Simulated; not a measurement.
# GeS4SrLi2, a composed functional: a self-consistent calculation at fixed positions

Program: an electronic-structure code (development build), plane waves with its own PAW datasets. The cell is strained, with displaced atoms. It was generated, and needn't be a real material.

## Input

Lengths are in Å, energies in eV and positions fractional. Keys for the starting density, mixing and convergence are left out.

```yaml
crystal:
  lattice:
    - [-3.257873, 3.29347, 3.854678]
    - [3.315478, -3.22533, 3.845786]
    - [3.230036, 3.197493, -3.797166]
  atoms:
    - { symbol: Ge, position: [0.537223, 0.493278, 0.025225] }
    - { symbol: S, position: [0.090916, 0.479975, 0.940192] }
    - { symbol: S, position: [0.453784, 0.421129, 0.579815] }
    - { symbol: S, position: [0.514296, 0.074546, 0.952861] }
    - { symbol: S, position: [0.883731, 0.834158, 0.36244] }
    - { symbol: Sr, position: [0.006936, 0.029922, 0.002532] }
    - { symbol: Li, position: [0.746689, 0.271279, 0.503704] }
    - { symbol: Li, position: [0.264403, 0.748863, 0.562681] }
kpoints:
  mp_grid: { grid: [2, 2, 3], shift: [0, 0, 0] }
magnetization:
  spin_polarized: false
scf:
  occupations: { method: fermi_dirac }
hamiltonian:
  pseudopotentials: { kind: paw }
  xc:
    exchange: hjs_pbesol
    correlation: pbesol
    exx: { coeff: 0.324, omega: 0.259 }
basis:
  ecutwfc: 420
```

## Result

The hybrid ran on the mesh above. Its free energy and density were then corrected to a 4×4×4 mesh, by adding the change that a PBEsol run showed between the two meshes.

- Free energy: -11769.4349 eV per cell, -1471.1794 eV per atom (its zero depends on the PAW datasets)
- Valence electrons: 54
- k-points at the start of the run: 8
- Spin: not polarised

Electrons near each atom are the smooth valence density's integral over a sphere (radii in Å: Ge 1.40, S 1.32, Sr 1.40, Li 1.40). The spheres may overlap, only waves up to 11 Å⁻¹ are summed, and the values aren't ionic charges.

| Atom | Electrons |
|---|---|
| Ge 1 | 13.16 |
| S 2 | 5.33 |
| S 3 | 5.41 |
| S 4 | 5.44 |
| S 5 | 5.49 |
| Sr 6 | 8.03 |
| Li 7 | 3.10 |
| Li 8 | 3.29 |

Long-wave Fourier components of the smooth valence density, as its integral over the cell times exp(-iG·r), in electrons:

| h k l | d, Å | Re | Im |
|---|---|---|---|
| 0 1 0 | 5.024 | -7.31 | -2.72 |
| 1 0 0 | 5.006 | -6.30 | 2.05 |
| 1 0 -1 | 4.950 | -8.04 | 2.44 |
| 0 1 -1 | 4.919 | -6.51 | -2.35 |
| 1 -1 0 | 4.629 | 14.2 | -3.29 |
| 0 0 1 | 4.588 | 15.3 | 0.71 |
| 1 1 -1 | 3.849 | 4.03 | -3.06 |
| 1 -1 -1 | 3.272 | 10.0 | 4.94 |
| 1 -1 1 | 3.245 | 7.47 | -4.72 |
| 1 1 0 | 2.983 | 14.1 | 3.82 |
| 2 0 -1 | 2.963 | 16.3 | -10.4 |
| 0 2 -1 | 2.957 | 19.4 | -6.92 |
| 1 1 -2 | 2.916 | 17.0 | 8.70 |
| 1 -2 0 | 2.745 | -5.36 | 0.09 |

This state isn't known to be the ground state.
